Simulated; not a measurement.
# Y4Co2Si4, PBE: a self-consistent calculation at fixed positions

Program: an electronic-structure code (development build), plane waves with its own PAW datasets. The cell is a known structure type with other elements put in, at an estimated volume. It was generated, and needn't be a real material.

## Input

Lengths are in Å, energies in eV and positions fractional. Keys for the starting density, mixing and convergence are left out.

```yaml
crystal:
  lattice:
    - [0.0, 4.236103, 0.0]
    - [5.295129, -2.118051, 0.0]
    - [-0.415517, 2.118051, -8.931289]
  atoms:
    - { symbol: "Y", position: [0.00122, 0.6746, 0.67216] }
    - { symbol: "Y", position: [0.99878, 0.3254, 0.32784] }
    - { symbol: Co, position: [0.2732, 0.9175, 0.3711] }
    - { symbol: Co, position: [0.7268, 0.0825, 0.6289] }
    - { symbol: Si, position: [0.4911, 0.8594, 0.8772] }
    - { symbol: Si, position: [0.5089, 0.1406, 0.1228] }
    - { symbol: Si, position: [0.3535, 0.272, 0.565] }
    - { symbol: Si, position: [0.6465, 0.728, 0.435] }
    - { symbol: "Y", position: [0.18766, 0.26765, 0.89233] }
    - { symbol: "Y", position: [0.81234, 0.73235, 0.10767] }
kpoints:
  mp_grid: { grid: [5, 4, 2], shift: [0.0, 0.0, 0.0] }
magnetization:
  spin_polarized: false
scf:
  occupations: { method: methfessel_paxton, width: 0.083 }
  lower_state_search: "off"
hamiltonian:
  pseudopotentials: { kind: paw }
  xc: pbe
basis:
  ecutwfc: 420
```

## Result

- Free energy: -28197.7485 eV per cell, -2819.7749 eV per atom (its zero depends on the PAW datasets)
- Energy extrapolated to zero smearing: -28197.7499 eV per cell
- Valence electrons: 94
- k-points at the start of the run: 22
- Spin: not polarised

Electrons near each atom are the smooth valence density's integral over a sphere (radii in Å: Y 1.40, Co 1.39, Si 1.40). The spheres may overlap, only waves up to 11 Å⁻¹ are summed, and the values aren't ionic charges.

| Atom | Electrons |
|---|---|
| Y 1 | 8.91 |
| Y 2 | 8.91 |
| Co 3 | 16.67 |
| Co 4 | 16.67 |
| Si 5 | 3.37 |
| Si 6 | 3.37 |
| Si 7 | 3.44 |
| Si 8 | 3.44 |
| Y 9 | 8.86 |
| Y 10 | 8.86 |

Long-wave Fourier components of the smooth valence density, as its integral over the cell times exp(-iG·r), in electrons:

| h k l | d, Å | Re | Im |
|---|---|---|---|
| 0 0 1 | 8.931 | -17.9 | 0.00 |
| 0 1 0 | 5.289 | 20.0 | 0.00 |
| 0 1 -1 | 4.647 | -20.4 | 0.00 |
| 0 0 2 | 4.466 | -3.41 | 0.00 |
| 0 1 1 | 4.461 | -5.56 | 0.00 |
| 1 0 0 | 3.855 | 8.44 | 0.00 |
| 1 -1 1 | 3.855 | 8.44 | 0.00 |
| 1 0 1 | 3.827 | -11.1 | 0.00 |
| 1 -1 0 | 3.827 | -11.1 | 0.00 |
| 0 1 -2 | 3.493 | -1.35 | 0.00 |
| 0 1 2 | 3.337 | 3.85 | 0.00 |
| 1 0 -1 | 3.308 | 11.3 | 0.00 |
| 1 -1 2 | 3.308 | 11.3 | 0.00 |
| 1 0 2 | 3.256 | 28.5 | 0.00 |

This state isn't known to be the ground state.
